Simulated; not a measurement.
# YbAu2Si2, PBE: a self-consistent calculation at fixed positions

Program: an electronic-structure code (development build), plane waves with its own PAW datasets. The cell is a known structure type with other elements put in, then strained and with its atoms displaced. It was generated, and needn't be a real material.

## Input

Lengths are in Å, energies in eV and positions fractional. Keys for the starting density, mixing and convergence are left out.

```yaml
crystal:
  lattice:
    - [0.018918, 4.179341, -0.070442]
    - [4.026861, 0.018918, -0.041378]
    - [2.077311, 2.191776, -5.730039]
  atoms:
    - { symbol: Yb, position: [0.981534, 0.047025, 0.01397] }
    - { symbol: Au, position: [0.751768, 0.244888, 0.505534] }
    - { symbol: Au, position: [0.239485, 0.693003, 0.538965] }
    - { symbol: Si, position: [0.385224, 0.367873, 0.215588] }
    - { symbol: Si, position: [0.621235, 0.649203, 0.729226] }
kpoints:
  mp_grid: { grid: [5, 5, 3], shift: [0.5, 0.5, 0.5] }
magnetization:
  spin_polarized: false
scf:
  occupations: { method: methfessel_paxton, width: 0.1305 }
  lower_state_search: "off"
hamiltonian:
  pseudopotentials: { kind: paw }
  xc: pbe
basis:
  ecutwfc: 420
```

## Result

- Free energy: -41366.4854 eV per cell, -8273.2971 eV per atom (its zero depends on the PAW datasets)
- Energy extrapolated to zero smearing: -41366.4959 eV per cell
- Valence electrons: 70
- k-points at the start of the run: 38
- Spin: not polarised

Electrons near each atom are the smooth valence density's integral over a sphere (radii in Å: Yb 1.40, Au 1.40, Si 1.40). The spheres may overlap, only waves up to 11 Å⁻¹ are summed, and the values aren't ionic charges.

| Atom | Electrons |
|---|---|
| Yb 1 | 22.01 |
| Au 2 | 18.13 |
| Au 3 | 18.13 |
| Si 4 | 3.27 |
| Si 5 | 3.88 |

Long-wave Fourier components of the smooth valence density, as its integral over the cell times exp(-iG·r), in electrons:

| h k l | d, Å | Re | Im |
|---|---|---|---|
| 0 0 1 | 5.671 | -11.0 | 2.73 |
| 1 0 1 | 3.963 | 18.0 | -0.07 |
| 1 0 0 | 3.879 | 16.9 | 2.24 |
| 0 1 1 | 3.818 | 15.9 | -7.24 |
| 0 1 0 | 3.771 | 11.0 | -6.19 |
| 1 1 1 | 2.912 | -5.16 | -5.95 |
| 1 -1 0 | 2.886 | -5.60 | 10.3 |
| 1 0 2 | 2.850 | 13.3 | 0.41 |
| 0 0 2 | 2.836 | 34.7 | -9.51 |
| 0 1 2 | 2.783 | 15.9 | -6.97 |
| 1 0 -1 | 2.758 | 13.2 | 2.44 |
| 0 1 -1 | 2.729 | 21.6 | -1.60 |
| 1 1 2 | 2.630 | 34.8 | -6.36 |
| 1 -1 1 | 2.582 | 32.6 | -1.24 |

This state isn't known to be the ground state.
